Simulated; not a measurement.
# MnSnRh, PBE0: a self-consistent calculation at fixed positions

Program: an electronic-structure code (development build), plane waves with its own PAW datasets. The cell is a known structure type with other elements put in, at an estimated volume. It was generated, and needn't be a real material.

## Input

Lengths are in Å, energies in eV and positions fractional. Keys for the starting density, mixing and convergence are left out.

```yaml
crystal:
  lattice:
    - [0.0, 3.107773, 3.107773]
    - [3.107773, 0.0, 3.107773]
    - [3.107773, 3.107773, 0.0]
  atoms:
    - { symbol: Mn, position: [0.0, 0.0, 0.0] }
    - { symbol: Sn, position: [0.25, 0.25, 0.25] }
    - { symbol: Rh, position: [0.5, 0.5, 0.5] }
kpoints:
  mp_grid: { grid: [3, 3, 3], shift: [0, 0, 0] }
magnetization:
  spin_polarized: false
scf:
  occupations: { method: fermi_dirac }
hamiltonian:
  pseudopotentials: { kind: paw }
  xc: pbe0
basis:
  ecutwfc: 420
```

## Result

The hybrid ran on the mesh above. Its free energy and density were then corrected to a 5×5×5 mesh, by adding the change that a PBE run showed between the two meshes.

- Free energy: -16326.0798 eV per cell, -5442.0266 eV per atom (its zero depends on the PAW datasets)
- Valence electrons: 46
- k-points at the start of the run: 4
- Spin: not polarised

Electrons near each atom are the smooth valence density's integral over a sphere (radii in Å: Mn 1.40, Sn 1.40, Rh 1.40). The spheres may overlap, only waves up to 11 Å⁻¹ are summed, and the values aren't ionic charges.

| Atom | Electrons |
|---|---|
| Mn 1 | 14.19 |
| Sn 2 | 12.48 |
| Rh 3 | 16.23 |

Long-wave Fourier components of the smooth valence density, as the integral over the cell of the density times exp(-iG·r), in electrons:

| h k l | d, Å | Re | Im |
|---|---|---|---|
| 0 0 1 | 3.588 | -0.82 | -9.29 |
| 0 1 0 | 3.588 | -0.82 | -9.29 |
| 1 0 0 | 3.588 | -0.82 | -9.29 |
| 1 1 1 | 3.588 | -0.82 | 9.29 |
| 0 1 1 | 3.108 | 13.2 | 0.00 |
| 1 0 1 | 3.108 | 13.2 | 0.00 |
| 1 1 0 | 3.108 | 13.2 | 0.00 |
| 1 2 1 | 2.197 | 21.9 | 0.00 |
| 2 1 1 | 2.197 | 21.9 | 0.00 |
| 0 1 -1 | 2.197 | 21.9 | 0.00 |
| 1 0 -1 | 2.197 | 21.9 | 0.00 |
| 1 1 2 | 2.197 | 21.9 | 0.00 |
| 1 -1 0 | 2.197 | 21.9 | 0.00 |
| 0 1 2 | 1.874 | 1.02 | 4.69 |

This state isn't known to be the ground state. Spin polarisation was switched off, and a magnetic state may lie much lower.
